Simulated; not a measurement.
# Ru2Na2O4, r2SCAN: a self-consistent calculation at fixed positions

Program: an electronic-structure code (development build), plane waves with its own PAW datasets. The cell is strained, with displaced atoms. It was generated, and needn't be a real material.

## Input

Lengths are in Å, energies in eV and positions fractional. Keys for the starting density, mixing and convergence are left out.

```yaml
crystal:
  lattice:
    - [4.413327, 2.498591, -0.111401]
    - [-1.488673, 2.529012, 0.002743]
    - [-0.095168, -1.73518, 5.399956]
  atoms:
    - { symbol: Ru, position: [0.23794, 0.760686, 0.502715] }
    - { symbol: Ru, position: [0.747087, 0.256458, 0.507929] }
    - { symbol: Na, position: [0.996434, 0.00774, 0.003145] }
    - { symbol: Na, position: [0.502932, 0.506424, 0.010665] }
    - { symbol: O, position: [0.111196, 0.383591, 0.71932] }
    - { symbol: O, position: [0.629659, 0.866696, 0.727632] }
    - { symbol: O, position: [0.380135, 0.161955, 0.306116] }
    - { symbol: O, position: [0.894137, 0.645377, 0.301224] }
kpoints:
  mp_grid: { grid: [4, 6, 4], shift: [0.0, 0.5, 0.0] }
magnetization:
  spin_polarized: false
scf:
  occupations: { method: fermi_dirac }
  lower_state_search: "off"
hamiltonian:
  pseudopotentials: { kind: paw }
  xc: r2scan
basis:
  ecutwfc: 500
```

## Result

- Free energy: -17032.0373 eV per cell, -2129.0047 eV per atom (its zero depends on the PAW datasets)
- Energy extrapolated to zero smearing: -17031.9159 eV per cell
- Valence electrons: 74
- k-points at the start of the run: 48
- Spin: not polarised

Electrons near each atom are the smooth valence density's integral over a sphere (radii in Å: Ru 1.40, Na 1.40, O 0.95). The spheres may overlap, only waves up to 11 Å⁻¹ are summed, and the values aren't ionic charges.

| Atom | Electrons |
|---|---|
| Ru 1 | 15.84 |
| Ru 2 | 15.75 |
| Na 3 | 8.69 |
| Na 4 | 8.59 |
| O 5 | 5.81 |
| O 6 | 5.77 |
| O 7 | 5.82 |
| O 8 | 5.84 |

Long-wave Fourier components of the smooth valence density, as the integral over the cell of the density times exp(-iG·r), in electrons:

| h k l | d, Å | Re | Im |
|---|---|---|---|
| 0 0 1 | 5.379 | -16.3 | 0.71 |
| 1 0 0 | 4.973 | 1.49 | 0.46 |
| 1 0 -1 | 4.073 | 0.24 | 0.20 |
| 1 0 1 | 3.338 | -1.82 | 0.95 |
| 0 1 0 | 2.832 | -0.43 | 0.00 |
| 0 1 -1 | 2.830 | 0.29 | -0.14 |
| 0 0 2 | 2.689 | 15.4 | 0.26 |
| 1 0 -2 | 2.589 | -0.65 | -0.24 |
| 1 -1 0 | 2.535 | -3.19 | -1.01 |
| 1 1 -1 | 2.499 | -1.98 | -0.45 |
| 2 0 0 | 2.486 | -1.97 | -1.49 |
| 2 0 -1 | 2.448 | 12.5 | 1.99 |
| 1 -1 1 | 2.422 | 12.6 | 1.36 |
| 1 1 0 | 2.392 | 12.4 | 1.10 |

This state isn't known to be the ground state.
